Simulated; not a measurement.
# O4Se4TiYb4, r2SCAN: a self-consistent calculation at fixed positions

Program: an electronic-structure code (development build), plane waves with its own PAW datasets. The cell is a known structure type with other elements put in, then strained and with its atoms displaced. It was generated, and needn't be a real material.

## Input

Lengths are in Å, energies in eV and positions fractional. Keys for the starting density, mixing and convergence are left out.

```yaml
crystal:
  lattice:
    - [-0.013137, 3.766923, 0.008201]
    - [7.917051, -1.911034, -0.012505]
    - [-3.425925, 1.876731, -8.614744]
  atoms:
    - { symbol: O, position: [0.328603, 0.053831, 0.422819] }
    - { symbol: O, position: [0.687763, 0.960666, 0.590444] }
    - { symbol: Se, position: [0.600811, 0.23766, 0.996664] }
    - { symbol: Se, position: [0.371516, 0.774489, 0.012184] }
    - { symbol: Se, position: [0.138949, 0.598556, 0.356913] }
    - { symbol: Se, position: [0.905889, 0.393657, 0.623841] }
    - { symbol: Ti, position: [0.980869, 0.993066, 0.002032] }
    - { symbol: Yb, position: [0.477916, 0.296193, 0.332196] }
    - { symbol: Yb, position: [0.513067, 0.717339, 0.659418] }
    - { symbol: O, position: [0.962268, 0.119196, 0.221005] }
    - { symbol: O, position: [0.043357, 0.859253, 0.762913] }
    - { symbol: Yb, position: [0.766167, 0.872267, 0.321476] }
    - { symbol: Yb, position: [0.264524, 0.128125, 0.673243] }
kpoints:
  mp_grid: { grid: [5, 3, 2], shift: [0.0, 0.5, 0.5] }
magnetization:
  spin_polarized: false
scf:
  occupations: { method: fermi_dirac }
  lower_state_search: standard
hamiltonian:
  pseudopotentials: { kind: paw }
  xc: r2scan
basis:
  ecutwfc: 500
```

## Result

- Free energy: -81936.2534 eV per cell, -6302.7887 eV per atom (its zero depends on the PAW datasets)
- Energy extrapolated to zero smearing: -81935.8147 eV per cell
- Valence electrons: 196
- k-points at the start of the run: 15
- Spin: not polarised

Electrons near each atom are the smooth valence density's integral over a sphere (radii in Å: O 0.95, Se 1.40, Ti 1.40, Yb 1.40). The spheres may overlap, only waves up to 11 Å⁻¹ are summed, and the values aren't ionic charges.

| Atom | Electrons |
|---|---|
| O 1 | 5.70 |
| O 2 | 5.72 |
| Se 3 | 15.01 |
| Se 4 | 15.09 |
| Se 5 | 15.08 |
| Se 6 | 15.04 |
| Ti 7 | 11.06 |
| Yb 8 | 21.95 |
| Yb 9 | 22.05 |
| O 10 | 5.73 |
| O 11 | 5.72 |
| Yb 12 | 21.94 |
| Yb 13 | 22.04 |

Long-wave Fourier components of the smooth valence density, as its integral over the cell times exp(-iG·r), in electrons:

| h k l | d, Å | Re | Im |
|---|---|---|---|
| 0 0 1 | 8.622 | -31.1 | -2.64 |
| 0 1 0 | 7.356 | 29.1 | 0.20 |
| 0 1 -1 | 7.013 | 16.6 | -1.48 |
| 0 1 1 | 4.793 | 7.86 | 3.03 |
| 0 1 -2 | 4.513 | 2.51 | 1.68 |
| 0 0 2 | 4.311 | -13.7 | -5.21 |
| 0 2 -1 | 3.947 | -28.5 | 3.44 |
| 0 2 0 | 3.678 | -34.0 | 4.75 |
| 1 -1 1 | 3.642 | -10.5 | -7.49 |
| 1 0 0 | 3.634 | -22.5 | -4.18 |
| 1 -1 0 | 3.515 | 7.87 | 0.35 |
| 0 2 -2 | 3.506 | 21.5 | -1.91 |
| 1 0 1 | 3.497 | 14.6 | 0.21 |
| 0 1 2 | 3.236 | -0.99 | -5.08 |

This state isn't known to be the ground state.
